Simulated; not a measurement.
# Se8Hg2Sn2Ag4, PBE: a self-consistent calculation at fixed positions

Program: an electronic-structure code (development build), plane waves with its own PAW datasets. The cell is strained, with displaced atoms. It was generated, and needn't be a real material.

## Input

Lengths are in Å, energies in eV and positions fractional. Keys for the starting density, mixing and convergence are left out.

```yaml
crystal:
  lattice:
    - [8.265619, -0.06525, -0.062036]
    - [-0.056605, 7.288269, 0.078603]
    - [-0.051251, 0.074856, 6.816492]
  atoms:
    - { symbol: Se, position: [0.000668, 0.681389, 0.112584] }
    - { symbol: Se, position: [0.498849, 0.340188, 0.675043] }
    - { symbol: Hg, position: [0.004921, 0.611697, 0.518364] }
    - { symbol: Hg, position: [0.484689, 0.363638, 0.000202] }
    - { symbol: Se, position: [0.275913, 0.201521, 0.146359] }
    - { symbol: Se, position: [0.2245, 0.802626, 0.661248] }
    - { symbol: Se, position: [0.749063, 0.185127, 0.103697] }
    - { symbol: Se, position: [0.777628, 0.810859, 0.609818] }
    - { symbol: Sn, position: [0.972451, 0.309836, 0.026497] }
    - { symbol: Sn, position: [0.487685, 0.601775, 0.503515] }
    - { symbol: Ag, position: [0.285151, 0.161955, 0.506358] }
    - { symbol: Ag, position: [0.252307, 0.847066, 0.991277] }
    - { symbol: Ag, position: [0.761273, 0.169075, 0.518258] }
    - { symbol: Ag, position: [0.738973, 0.810977, 0.011349] }
    - { symbol: Se, position: [0.999469, 0.317465, 0.666066] }
    - { symbol: Se, position: [0.504418, 0.704054, 0.108115] }
kpoints:
  mp_grid: { grid: [2, 3, 3], shift: [0.5, 0.0, 0.0] }
magnetization:
  spin_polarized: false
scf:
  occupations: { method: fermi_dirac }
  lower_state_search: "off"
hamiltonian:
  pseudopotentials: { kind: paw }
  xc: pbe
basis:
  ecutwfc: 420
```

## Result

- Free energy: -113786.0183 eV per cell, -7111.6261 eV per atom (its zero depends on the PAW datasets)
- Energy extrapolated to zero smearing: -113785.9976 eV per cell
- Valence electrons: 272
- k-points at the start of the run: 9
- Spin: not polarised

Electrons near each atom are the smooth valence density's integral over a sphere (radii in Å: Se 1.40, Hg 1.40, Sn 1.40, Ag 1.40). The spheres may overlap, only waves up to 11 Å⁻¹ are summed, and the values aren't ionic charges.

| Atom | Electrons |
|---|---|
| Se 1 | 15.07 |
| Se 2 | 15.67 |
| Hg 3 | 18.83 |
| Hg 4 | 19.03 |
| Se 5 | 15.25 |
| Se 6 | 15.19 |
| Se 7 | 15.43 |
| Se 8 | 15.01 |
| Sn 9 | 12.58 |
| Sn 10 | 12.31 |
| Ag 11 | 18.10 |
| Ag 12 | 18.29 |
| Ag 13 | 18.05 |
| Ag 14 | 18.34 |
| Se 15 | 15.33 |
| Se 16 | 15.35 |

Long-wave Fourier components of the smooth valence density, as its integral over the cell times exp(-iG·r), in electrons:

| h k l | d, Å | Re | Im |
|---|---|---|---|
| 1 0 0 | 8.264 | -1.65 | -0.34 |
| 0 1 0 | 7.286 | -9.76 | -3.86 |
| 0 0 1 | 6.815 | 9.92 | 11.0 |
| 1 -1 0 | 5.508 | 1.98 | -12.6 |
| 1 1 0 | 5.424 | 1.87 | 12.0 |
| 1 0 -1 | 5.296 | -17.6 | -3.47 |
| 1 0 1 | 5.220 | -13.7 | 5.56 |
| 0 1 1 | 5.032 | 4.55 | 8.35 |
| 0 1 -1 | 4.924 | 4.87 | 17.2 |
| 1 -1 -1 | 4.339 | 1.15 | 6.62 |
| 1 1 1 | 4.257 | 6.84 | 3.08 |
| 1 1 -1 | 4.231 | 12.7 | -20.3 |
| 1 -1 1 | 4.230 | 9.67 | -1.47 |
| 2 0 0 | 4.132 | -7.19 | 17.7 |

This state isn't known to be the ground state.
